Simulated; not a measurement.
# OsO3Na, r2SCAN +U: a self-consistent calculation at fixed positions

Program: an electronic-structure code (development build), plane waves with its own PAW datasets. The cell is a known structure type with other elements put in, at an estimated volume. It was generated, and needn't be a real material.

## Input

Lengths are in Å, energies in eV and positions fractional. Keys for the starting density, mixing and convergence are left out.

```yaml
crystal:
  lattice:
    - [3.89746042, 0.0, 0.0]
    - [0.0, 3.89746042, 0.0]
    - [0.0, 0.0, 3.89746042]
  atoms:
    - { symbol: Os, position: [0.0, 0.0, 0.0], spin: 3.0 }
    - { symbol: O, position: [0.5, 0.0, 0.0] }
    - { symbol: O, position: [0.0, 0.5, 0.0] }
    - { symbol: O, position: [0.0, 0.0, 0.5] }
    - { symbol: Na, position: [0.5, 0.5, 0.5] }
kpoints:
  mp_grid: { grid: [5, 5, 5], shift: [0.5, 0.5, 0.5] }
magnetization:
  spin_polarized: true
scf:
  occupations: { method: fermi_dirac }
hamiltonian:
  pseudopotentials: { kind: paw }
  xc: r2scan
  hubbard:
    projectors: all-electron-ortho-atomic
    sites: [{ species: Os, l: d, u_eff: 2.93 }]
basis:
  ecutwfc: 500
```

## Result

- Free energy: -14588.0528 eV per cell, -2917.6106 eV per atom (its zero depends on the PAW datasets)
- Energy extrapolated to zero smearing: -14588.0264 eV per cell
- Valence electrons: 43
- k-points at the start of the run: 10
- Spin: collinear
- Total spin moment of the cell: about 2.0 μB

Electrons near each atom are the smooth valence density's integral over a sphere (radii in Å: Os 1.40, O 0.95, Na 1.40). The spheres may overlap, only waves up to 11 Å⁻¹ are summed, and the values aren't ionic charges. The spin moments are the program's own, from other spheres that don't overlap.

| Atom | Electrons | Spin moment, μB |
|---|---|---|
| Os 1 | 15.48 | 0.92 |
| O 2 | 5.78 | 0.20 |
| O 3 | 5.78 | 0.20 |
| O 4 | 5.78 | 0.20 |
| Na 5 | 8.20 | 0.00 |

Eigenvalues of the Hubbard occupation matrices (spin up; spin down):

- Os 1 5d: 0.40 0.40 0.92 0.92 0.92; 0.39 0.39 0.49 0.49 0.49

Long-wave Fourier components of the smooth valence density, as the integral over the cell of the density times exp(-iG·r), in electrons:

| h k l | d, Å | Re | Im |
|---|---|---|---|
| 0 0 1 | 3.897 | 8.71 | 0.00 |
| 0 1 0 | 3.897 | 8.71 | 0.00 |
| 1 0 0 | 3.897 | 8.71 | 0.00 |
| 0 1 1 | 2.756 | 10.2 | 0.00 |
| 0 1 -1 | 2.756 | 10.2 | 0.00 |
| 1 0 1 | 2.756 | 10.2 | 0.00 |
| 1 0 -1 | 2.756 | 10.2 | 0.00 |
| 1 1 0 | 2.756 | 10.2 | 0.00 |
| 1 -1 0 | 2.756 | 10.2 | 0.00 |
| 1 1 1 | 2.250 | -10.0 | 0.00 |
| 1 1 -1 | 2.250 | -10.0 | 0.00 |
| 1 -1 1 | 2.250 | -10.0 | 0.00 |
| 1 -1 -1 | 2.250 | -10.0 | 0.00 |
| 0 0 2 | 1.949 | 18.8 | 0.00 |

This state isn't known to be the ground state.
